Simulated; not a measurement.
# Y4F4Mg2, r2SCAN: a self-consistent calculation at fixed positions

Program: an electronic-structure code (development build), plane waves with its own PAW datasets. The cell is a known structure type with other elements put in, then strained and with its atoms displaced. It was generated, and needn't be a real material.

## Input

Lengths are in Å, energies in eV and positions fractional. Keys for the starting density, mixing and convergence are left out.

```yaml
crystal:
  lattice:
    - [7.348916, 0.076494, 0.041678]
    - [0.076494, 7.459589, 0.011926]
    - [0.020443, 0.00585, 3.655885]
  atoms:
    - { symbol: "Y", position: [0.162737, 0.672625, 0.50115] }
    - { symbol: "Y", position: [0.334998, 0.179882, 0.527238] }
    - { symbol: "Y", position: [0.827101, 0.328742, 0.481834] }
    - { symbol: "Y", position: [0.676773, 0.838792, 0.476758] }
    - { symbol: F, position: [0.380275, 0.879987, 0.97885] }
    - { symbol: F, position: [0.121234, 0.376481, 0.948443] }
    - { symbol: F, position: [0.627621, 0.115734, 0.993863] }
    - { symbol: F, position: [0.8729, 0.613714, 0.018422] }
    - { symbol: Mg, position: [0.995312, 0.992167, 0.940772] }
    - { symbol: Mg, position: [0.481965, 0.491811, 0.009765] }
kpoints:
  mp_grid: { grid: [3, 3, 5], shift: [0.0, 0.5, 0.5] }
magnetization:
  spin_polarized: false
scf:
  occupations: { method: fermi_dirac, width: 0.1169 }
  lower_state_search: "off"
hamiltonian:
  pseudopotentials: { kind: paw }
  xc: r2scan
basis:
  ecutwfc: 500
```

## Result

- Free energy: -22533.2295 eV per cell, -2253.3229 eV per atom (its zero depends on the PAW datasets)
- Energy extrapolated to zero smearing: -22533.0284 eV per cell
- Valence electrons: 92
- k-points at the start of the run: 23
- Spin: not polarised

Electrons near each atom are the smooth valence density's integral over a sphere (radii in Å: Y 1.40, F 0.96, Mg 1.40). The spheres may overlap, only waves up to 11 Å⁻¹ are summed, and the values aren't ionic charges.

| Atom | Electrons |
|---|---|
| Y 1 | 8.78 |
| Y 2 | 8.78 |
| Y 3 | 8.75 |
| Y 4 | 8.76 |
| F 5 | 6.66 |
| F 6 | 6.67 |
| F 7 | 6.67 |
| F 8 | 6.67 |
| Mg 9 | 8.99 |
| Mg 10 | 8.97 |

Long-wave Fourier components of the smooth valence density, as its integral over the cell times exp(-iG·r), in electrons:

| h k l | d, Å | Re | Im |
|---|---|---|---|
| 0 1 0 | 7.458 | 0.17 | -0.68 |
| 1 0 0 | 7.347 | 0.36 | 0.26 |
| 1 1 0 | 5.289 | -3.67 | 3.38 |
| 1 -1 0 | 5.181 | -3.33 | 0.43 |
| 0 2 0 | 3.729 | 3.41 | 2.61 |
| 2 0 0 | 3.674 | 2.27 | 2.35 |
| 0 0 1 | 3.656 | 13.2 | 4.04 |
| 1 2 0 | 3.353 | -1.28 | 0.64 |
| 2 1 0 | 3.323 | 1.92 | -1.52 |
| 1 -2 0 | 3.298 | 0.66 | 1.36 |
| 1 0 1 | 3.288 | 3.23 | 2.44 |
| 0 1 1 | 3.287 | 1.84 | 3.56 |
| 0 1 -1 | 3.279 | -2.43 | -3.11 |
| 2 -1 0 | 3.269 | -1.72 | -1.86 |

This state isn't known to be the ground state.
